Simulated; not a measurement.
# PtI4, r2SCAN: a self-consistent calculation at fixed positions

Program: an electronic-structure code (development build), plane waves with its own PAW datasets. The cell is a known structure type with other elements put in, at an estimated volume, with no exact symmetry. It was generated, and needn't be a real material.

## Input

Lengths are in Å, energies in eV and positions fractional. Keys for the starting density, mixing and convergence are left out.

```yaml
crystal:
  lattice:
    - [5.93683159, 0.04788843, 0.33242271]
    - [0.04788843, 5.97870614, 0.11657773]
    - [0.33242271, 0.11657773, 6.08864111]
  atoms:
    - { symbol: Pt, position: [0.002053, 0.004081, 0.995682] }
    - { symbol: I, position: [0.244943, 0.237863, 0.272423] }
    - { symbol: I, position: [0.761007, 0.719209, 0.253726] }
    - { symbol: I, position: [0.2668, 0.763901, 0.724771] }
    - { symbol: I, position: [0.765117, 0.239713, 0.755725] }
kpoints:
  mp_grid: { grid: [3, 3, 3], shift: [0.5, 0.5, 0.0] }
magnetization:
  spin_polarized: false
scf:
  occupations: { method: methfessel_paxton, width: 0.0121 }
  lower_state_search: "off"
hamiltonian:
  pseudopotentials: { kind: paw }
  xc: r2scan
basis:
  ecutwfc: 500
```

## Result

- Free energy: -42647.7617 eV per cell, -8529.5523 eV per atom (its zero depends on the PAW datasets)
- Energy extrapolated to zero smearing: -42647.7616 eV per cell
- Valence electrons: 86
- k-points at the start of the run: 14
- Spin: not polarised

Electrons near each atom are the smooth valence density's integral over a sphere (radii in Å: Pt 1.40, I 1.40). The spheres may overlap, only waves up to 11 Å⁻¹ are summed, and the values aren't ionic charges.

| Atom | Electrons |
|---|---|
| Pt 1 | 16.88 |
| I 2 | 14.96 |
| I 3 | 14.99 |
| I 4 | 14.99 |
| I 5 | 15.02 |

Long-wave Fourier components of the smooth valence density, as its integral over the cell times exp(-iG·r), in electrons:

| h k l | d, Å | Re | Im |
|---|---|---|---|
| 0 0 1 | 6.057 | 11.5 | 0.35 |
| 0 1 0 | 5.975 | 16.2 | -0.65 |
| 1 0 0 | 5.910 | 16.9 | -0.24 |
| 1 0 1 | 4.483 | 14.0 | 2.85 |
| 0 1 1 | 4.335 | 13.5 | 2.49 |
| 1 1 0 | 4.229 | 13.4 | -6.27 |
| 0 1 -1 | 4.176 | 13.1 | -5.08 |
| 1 -1 0 | 4.175 | 13.2 | -1.40 |
| 1 0 -1 | 4.015 | 13.4 | 4.64 |
| 1 1 1 | 3.652 | 13.0 | 46.4 |
| 1 -1 1 | 3.523 | 6.37 | -44.1 |
| 1 -1 -1 | 3.358 | 16.7 | 43.2 |
| 1 1 -1 | 3.308 | 12.3 | -43.2 |
| 0 0 2 | 3.029 | -28.7 | 1.50 |

This state isn't known to be the ground state.
